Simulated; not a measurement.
# Th4Se8, PBE: a self-consistent calculation at fixed positions

Program: an electronic-structure code (development build), plane waves with its own PAW datasets. The cell is disordered. It was generated, and needn't be a real material.

## Input

Lengths are in Å, energies in eV and positions fractional. Keys for the starting density, mixing and convergence are left out.

```yaml
crystal:
  lattice:
    - [6.307232, -1.653888, -0.483302]
    - [-0.168425, 6.600425, -1.025292]
    - [0.327858, 0.340991, 7.455242]
  atoms:
    - { symbol: Th, position: [0.7842, 0.825285, 0.489023] }
    - { symbol: Th, position: [0.577462, 0.429353, 0.105839] }
    - { symbol: Th, position: [0.170475, 0.930857, 0.069493] }
    - { symbol: Th, position: [0.355146, 0.487762, 0.678575] }
    - { symbol: Se, position: [0.115144, 0.460859, 0.320993] }
    - { symbol: Se, position: [0.829699, 0.331653, 0.695064] }
    - { symbol: Se, position: [0.066606, 0.419078, 0.986484] }
    - { symbol: Se, position: [0.600544, 0.851853, 0.979369] }
    - { symbol: Se, position: [0.828852, 0.132978, 0.21277] }
    - { symbol: Se, position: [0.497918, 0.038647, 0.728746] }
    - { symbol: Se, position: [0.252282, 0.835706, 0.459496] }
    - { symbol: Se, position: [0.519172, 0.177671, 0.424324] }
kpoints:
  mp_grid: { grid: [3, 3, 3], shift: [0.0, 0.0, 0.0] }
magnetization:
  spin_polarized: false
scf:
  occupations: { method: fermi_dirac }
  lower_state_search: "off"
hamiltonian:
  pseudopotentials: { kind: paw }
  xc: pbe
basis:
  ecutwfc: 420
```

## Result

- Free energy: -96689.3196 eV per cell, -8057.4433 eV per atom (its zero depends on the PAW datasets)
- Energy extrapolated to zero smearing: -96689.1119 eV per cell
- Valence electrons: 176
- k-points at the start of the run: 14
- Spin: not polarised

Electrons near each atom are the smooth valence density's integral over a sphere (radii in Å: Th 1.40, Se 1.40). The spheres may overlap, only waves up to 11 Å⁻¹ are summed, and the values aren't ionic charges.

| Atom | Electrons |
|---|---|
| Th 1 | 8.49 |
| Th 2 | 8.53 |
| Th 3 | 8.47 |
| Th 4 | 8.55 |
| Se 5 | 15.14 |
| Se 6 | 15.03 |
| Se 7 | 15.12 |
| Se 8 | 15.14 |
| Se 9 | 15.26 |
| Se 10 | 15.22 |
| Se 11 | 15.24 |
| Se 12 | 15.22 |

Long-wave Fourier components of the smooth valence density, as the integral over the cell of the density times exp(-iG·r), in electrons:

| h k l | d, Å | Re | Im |
|---|---|---|---|
| 0 0 1 | 7.405 | -5.52 | -8.59 |
| 0 1 0 | 6.396 | 7.44 | -19.2 |
| 1 0 0 | 6.291 | -10.1 | 3.64 |
| 1 -1 0 | 5.247 | -49.4 | 20.9 |
| 0 1 -1 | 5.171 | -5.31 | 1.62 |
| 1 0 -1 | 4.981 | 14.3 | 27.6 |
| 1 0 1 | 4.627 | 3.12 | -9.21 |
| 0 1 1 | 4.566 | -8.22 | 1.34 |
| 1 -1 1 | 4.365 | 18.1 | 16.4 |
| 1 -1 -1 | 4.202 | 7.21 | 31.8 |
| 1 1 0 | 3.981 | -13.1 | 6.33 |
| 1 1 -1 | 3.705 | -26.3 | -2.80 |
| 0 0 2 | 3.702 | 8.56 | 1.22 |
| 0 1 -2 | 3.393 | 13.2 | 31.1 |

This state isn't known to be the ground state.
